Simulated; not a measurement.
# Ir4Co4Ce2, r2SCAN: a self-consistent calculation at fixed positions

Program: an electronic-structure code (development build), plane waves with its own PAW datasets. The cell is a known structure type with other elements put in, at an estimated volume. It was generated, and needn't be a real material.

## Input

Lengths are in Å, energies in eV and positions fractional. Keys for the starting density, mixing and convergence are left out.

```yaml
crystal:
  lattice:
    - [0.0, 4.915028, 3.154233]
    - [0.0, -4.915028, 3.154233]
    - [5.57847, 0.0, -3.154233]
  atoms:
    - { symbol: Ir, position: [0.74566, 0.49566, 0.99132] }
    - { symbol: Ir, position: [0.00434, 0.75434, 0.50868] }
    - { symbol: Ir, position: [0.25434, 0.50434, 0.00868] }
    - { symbol: Ir, position: [0.99566, 0.24566, 0.49132] }
    - { symbol: Co, position: [0.697, 0.803, 0.25] }
    - { symbol: Co, position: [0.053, 0.447, 0.25] }
    - { symbol: Co, position: [0.303, 0.197, 0.75] }
    - { symbol: Co, position: [0.947, 0.553, 0.75] }
    - { symbol: Ce, position: [0.375, 0.125, 0.25] }
    - { symbol: Ce, position: [0.625, 0.875, 0.75] }
kpoints:
  mp_grid: { grid: [4, 4, 3], shift: [0.5, 0.5, 0.0] }
magnetization:
  spin_polarized: false
scf:
  occupations: { method: fermi_dirac }
  lower_state_search: standard
hamiltonian:
  pseudopotentials: { kind: paw }
  xc: r2scan
basis:
  ecutwfc: 500
```

## Result

- Free energy: -81496.8602 eV per cell, -8149.6860 eV per atom (its zero depends on the PAW datasets)
- Energy extrapolated to zero smearing: -81496.4921 eV per cell
- Valence electrons: 160
- k-points at the start of the run: 16
- Spin: not polarised

Electrons near each atom are the smooth valence density's integral over a sphere (radii in Å: Ir 1.40, Co 1.39, Ce 1.40). The spheres may overlap, only waves up to 11 Å⁻¹ are summed, and the values aren't ionic charges.

| Atom | Electrons |
|---|---|
| Ir 1 | 16.50 |
| Ir 2 | 16.50 |
| Ir 3 | 16.50 |
| Ir 4 | 16.50 |
| Co 5 | 17.83 |
| Co 6 | 17.83 |
| Co 7 | 17.83 |
| Co 8 | 17.83 |
| Ce 9 | 9.23 |
| Ce 10 | 9.23 |

Long-wave Fourier components of the smooth valence density, as its integral over the cell times exp(-iG·r), in electrons:

| h k l | d, Å | Re | Im |
|---|---|---|---|
| 0 1 0 | 4.794 | -33.9 | 0.00 |
| 0 1 -1 | 4.794 | -33.9 | 0.00 |
| 1 0 0 | 4.794 | 33.9 | 0.00 |
| 1 0 -1 | 4.794 | -33.9 | 0.00 |
| 1 -1 1 | 3.688 | 24.7 | 0.00 |
| 1 -1 -1 | 3.688 | -24.7 | 0.00 |
| 0 1 1 | 3.046 | -12.6 | 0.00 |
| 0 1 -2 | 3.046 | -12.6 | 0.00 |
| 1 0 1 | 3.046 | -12.6 | 0.00 |
| 1 0 -2 | 3.046 | 12.6 | 0.00 |
| 1 -2 0 | 2.814 | 21.3 | 0.00 |
| 1 -2 1 | 2.814 | -21.3 | 0.00 |
| 2 -1 0 | 2.814 | -21.3 | 0.00 |
| 2 -1 -1 | 2.814 | -21.3 | 0.00 |

This state isn't known to be the ground state.
